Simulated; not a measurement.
# F12Cd2Ti2, PBE: a self-consistent calculation at fixed positions

Program: an electronic-structure code (development build), plane waves with its own PAW datasets. The cell is a slab in vacuum. It was generated, and needn't be a real material.

## Input

Lengths are in Å, energies in eV and positions fractional. Keys for the starting density, mixing and convergence are left out.

```yaml
crystal:
  lattice:
    - [5.399166, 0.0, 0.0]
    - [2.707341, 4.99963, 0.0]
    - [0.0, 0.0, 26.55716442]
  atoms:
    - { symbol: F, position: [0.762228, 0.09194, 0.42739679] }
    - { symbol: F, position: [0.442867, 0.792699, 0.59633013] }
    - { symbol: F, position: [0.129203, 0.164001, 0.3731216] }
    - { symbol: F, position: [0.802756, 0.890724, 0.52729763] }
    - { symbol: F, position: [0.286811, 0.904699, 0.48766929] }
    - { symbol: F, position: [0.951121, 0.631079, 0.65438848] }
    - { symbol: F, position: [0.759379, 0.571019, 0.46545363] }
    - { symbol: F, position: [0.41963, 0.269659, 0.63363699] }
    - { symbol: F, position: [0.758658, 0.723595, 0.34561152] }
    - { symbol: F, position: [0.405447, 0.464914, 0.51809707] }
    - { symbol: F, position: [0.252687, 0.70804, 0.39225012] }
    - { symbol: F, position: [0.877302, 0.382639, 0.56074603] }
    - { symbol: Cd, position: [0.971939, 0.926867, 0.35471983] }
    - { symbol: Cd, position: [0.603714, 0.661422, 0.52291638] }
    - { symbol: Ti, position: [0.302511, 0.312066, 0.44080351] }
    - { symbol: Ti, position: [0.939795, 0.010263, 0.60663276] }
kpoints:
  mp_grid: { grid: [4, 4, 1], shift: [0.5, 0.5, 0.0] }
magnetization:
  spin_polarized: false
scf:
  occupations: { method: fermi_dirac }
hamiltonian:
  pseudopotentials: { kind: paw }
  xc: pbe
basis:
  ecutwfc: 420
```

## Result

- Free energy: -31196.6806 eV per cell, -1949.7925 eV per atom (its zero depends on the PAW datasets)
- Energy extrapolated to zero smearing: -31196.4953 eV per cell
- Valence electrons: 148
- k-points at the start of the run: 8
- Spin: not polarised

Electrons near each atom are the smooth valence density's integral over a sphere (radii in Å: F 0.96, Cd 1.40, Ti 1.40). The spheres may overlap, only waves up to 11 Å⁻¹ are summed, and the values aren't ionic charges.

| Atom | Electrons |
|---|---|
| F 1 | 6.61 |
| F 2 | 6.60 |
| F 3 | 6.67 |
| F 4 | 6.63 |
| F 5 | 6.70 |
| F 6 | 6.48 |
| F 7 | 6.84 |
| F 8 | 6.48 |
| F 9 | 6.64 |
| F 10 | 6.70 |
| F 11 | 6.81 |
| F 12 | 6.72 |
| Cd 13 | 19.54 |
| Cd 14 | 20.55 |
| Ti 15 | 9.98 |
| Ti 16 | 9.91 |

Long-wave Fourier components of the smooth valence density, as the integral over the cell of the density times exp(-iG·r), in electrons:

| h k l | d, Å | Re | Im |
|---|---|---|---|
| 0 0 1 | 26.557 | -121 | -10.5 |
| 0 0 2 | 13.279 | 58.4 | 11.0 |
| 0 0 3 | 8.852 | 0.05 | -0.23 |
| 0 0 4 | 6.639 | -22.7 | -13.7 |
| 0 0 5 | 5.311 | 7.79 | 20.3 |
| 0 1 0 | 5.000 | 7.65 | 25.7 |
| 0 1 1 | 4.913 | 2.28 | -33.3 |
| 0 1 -1 | 4.913 | -5.95 | -7.08 |
| 1 1 0 | 4.754 | 8.81 | -2.59 |
| 1 0 0 | 4.748 | 8.29 | 13.3 |
| 1 1 1 | 4.679 | -2.92 | 0.04 |
| 1 1 -1 | 4.679 | -11.4 | 15.3 |
| 0 1 2 | 4.679 | -13.3 | 24.1 |
| 0 1 -2 | 4.679 | -10.1 | -6.55 |

This state isn't known to be the ground state.
